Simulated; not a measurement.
# PdCs2Cl6, r2SCAN with spin-orbit coupling: a self-consistent calculation at fixed positions

Program: an electronic-structure code (development build), plane waves with its own PAW datasets. The cell is a known structure type with other elements put in, then strained and with its atoms displaced. It was generated, and needn't be a real material.

## Input

Lengths are in Å, energies in eV and positions fractional. Keys for the starting density, mixing and convergence are left out.

```yaml
crystal:
  lattice:
    - [0.000837, 4.868301, 4.869585]
    - [4.868766, 0.004412, 4.86601]
    - [4.870711, 4.86667, 0.002467]
  atoms:
    - { symbol: Pd, position: [0.995727, 0.98857, 0.011007] }
    - { symbol: Cs, position: [0.207044, 0.199298, 0.315148] }
    - { symbol: Cs, position: [0.71464, 0.747568, 0.754875] }
    - { symbol: Cl, position: [0.778685, 0.206496, 0.294424] }
    - { symbol: Cl, position: [0.287998, 0.769395, 0.222199] }
    - { symbol: Cl, position: [0.237115, 0.789798, 0.743441] }
    - { symbol: Cl, position: [0.762574, 0.236379, 0.775988] }
    - { symbol: Cl, position: [0.285107, 0.213329, 0.74934] }
    - { symbol: Cl, position: [0.759167, 0.752267, 0.20132] }
kpoints:
  mp_grid: { grid: [3, 3, 3], shift: [0.0, 0.0, 0.0] }
magnetization:
  noncollinear: true
  spin_orbit: true
scf:
  occupations: { method: fermi_dirac }
hamiltonian:
  pseudopotentials: { kind: paw_fr }
  xc: r2scan
basis:
  ecutwfc: 500
```

## Result

- Free energy: -24834.5377 eV per cell, -2759.3931 eV per atom (its zero depends on the PAW datasets)
- Energy extrapolated to zero smearing: -24834.5348 eV per cell
- Valence electrons: 78
- k-points at the start of the run: 14
- Spin: spinor wavefunctions, with every site's spin moment under 0.01 μB

Electrons near each atom are the smooth valence density's integral over a sphere (radii in Å: Pd 1.40, Cs 1.40, Cl 1.28). The spheres may overlap, only waves up to 11 Å⁻¹ are summed, and the values aren't ionic charges.

| Atom | Electrons |
|---|---|
| Pd 1 | 17.31 |
| Cs 2 | 6.77 |
| Cs 3 | 6.74 |
| Cl 4 | 6.20 |
| Cl 5 | 6.20 |
| Cl 6 | 6.27 |
| Cl 7 | 6.24 |
| Cl 8 | 6.16 |
| Cl 9 | 6.21 |

Long-wave Fourier components of the smooth valence density, as the integral over the cell of the density times exp(-iG·r), in electrons:

| h k l | d, Å | Re | Im |
|---|---|---|---|
| 1 1 1 | 5.623 | 13.9 | 0.33 |
| 1 0 0 | 5.622 | 15.5 | 0.62 |
| 0 0 1 | 5.619 | 15.0 | -0.07 |
| 0 1 0 | 5.616 | 22.9 | 1.55 |
| 0 1 1 | 4.869 | 13.8 | 4.47 |
| 1 1 0 | 4.867 | 14.7 | -4.95 |
| 1 0 1 | 4.865 | 13.5 | -0.83 |
| 2 1 1 | 3.443 | 11.4 | 5.16 |
| 1 1 2 | 3.443 | 11.7 | 5.10 |
| 1 0 -1 | 3.442 | 10.8 | 5.08 |
| 1 2 1 | 3.442 | 11.6 | 1.68 |
| 1 -1 0 | 3.441 | 12.1 | -0.29 |
| 0 1 -1 | 3.439 | 10.6 | 6.03 |
| 1 2 2 | 2.937 | 9.98 | 0.10 |

This state isn't known to be the ground state.
